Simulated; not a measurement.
# Sr2N4H8, r2SCAN: a self-consistent calculation at fixed positions

Program: an electronic-structure code (development build), plane waves with its own PAW datasets. The cell is a slab in vacuum. It was generated, and needn't be a real material.

## Input

Lengths are in Å, energies in eV and positions fractional. Keys for the starting density, mixing and convergence are left out.

```yaml
crystal:
  lattice:
    - [5.334557, 0.0, 0.0]
    - [2.529369, 6.259026, 0.0]
    - [0.0, 0.0, 16.652192]
  atoms:
    - { symbol: Sr, position: [0.820858, 0.34501, 0.258488] }
    - { symbol: Sr, position: [0.130931, 0.73602, 0.189395] }
    - { symbol: "N", position: [0.19911, 0.576053, 0.031702] }
    - { symbol: "N", position: [0.305073, 0.354685, 0.260801] }
    - { symbol: "N", position: [0.900316, 0.128367, 0.116733] }
    - { symbol: "N", position: [0.626651, 0.733532, 0.188455] }
    - { symbol: H, position: [0.526395, 0.888775, 0.226331] }
    - { symbol: H, position: [0.705395, 0.248914, 0.105954] }
    - { symbol: H, position: [0.602774, 0.792211, 0.1226] }
    - { symbol: H, position: [0.065357, 0.21088, 0.100033] }
    - { symbol: H, position: [0.343985, 0.212459, 0.235315] }
    - { symbol: H, position: [0.071482, 0.471819, 0.068219] }
    - { symbol: H, position: [0.521373, 0.941899, 0.034907] }
    - { symbol: H, position: [0.42822, 0.478219, 0.062681] }
kpoints:
  mp_grid: { grid: [4, 3, 1], shift: [0.0, 0.0, 0.0] }
magnetization:
  spin_polarized: false
scf:
  occupations: { method: fermi_dirac }
  lower_state_search: "off"
hamiltonian:
  pseudopotentials: { kind: paw }
  xc: r2scan
basis:
  ecutwfc: 500
```

## Result

- Free energy: -8773.9194 eV per cell, -626.7085 eV per atom (its zero depends on the PAW datasets)
- Energy extrapolated to zero smearing: -8773.7658 eV per cell
- Valence electrons: 48
- k-points at the start of the run: 7
- Spin: not polarised

Electrons near each atom are the smooth valence density's integral over a sphere (radii in Å: Sr 1.40, N 1.02, H 0.66). The spheres may overlap, only waves up to 11 Å⁻¹ are summed, and the values aren't ionic charges.

| Atom | Electrons |
|---|---|
| Sr 1 | 8.01 |
| Sr 2 | 8.01 |
| N 3 | 4.57 |
| N 4 | 4.91 |
| N 5 | 4.90 |
| N 6 | 4.98 |
| H 7 | 0.75 |
| H 8 | 0.88 |
| H 9 | 0.74 |
| H 10 | 0.67 |
| H 11 | 1.01 |
| H 12 | 0.64 |
| H 13 | 0.44 |
| H 14 | 0.66 |

Long-wave Fourier components of the smooth valence density, as its integral over the cell times exp(-iG·r), in electrons:

| h k l | d, Å | Re | Im |
|---|---|---|---|
| 0 0 1 | 16.652 | 18.7 | -37.1 |
| 0 0 2 | 8.326 | -17.4 | -19.4 |
| 0 1 0 | 6.259 | -9.09 | -0.15 |
| 0 1 1 | 5.859 | -3.13 | 10.7 |
| 0 1 -1 | 5.859 | -0.42 | -2.23 |
| 0 0 3 | 5.551 | -8.50 | 8.24 |
| 0 1 2 | 5.003 | 9.50 | 1.17 |
| 0 1 -2 | 5.003 | -2.59 | 4.29 |
| 1 0 0 | 4.946 | 5.94 | -1.85 |
| 1 1 0 | 4.868 | 5.54 | 2.71 |
| 1 0 1 | 4.741 | 4.59 | -6.61 |
| 1 0 -1 | 4.741 | 2.85 | 1.32 |
| 1 1 1 | 4.672 | 3.13 | -0.03 |
| 1 1 -1 | 4.672 | 4.31 | 7.73 |

This state isn't known to be the ground state.
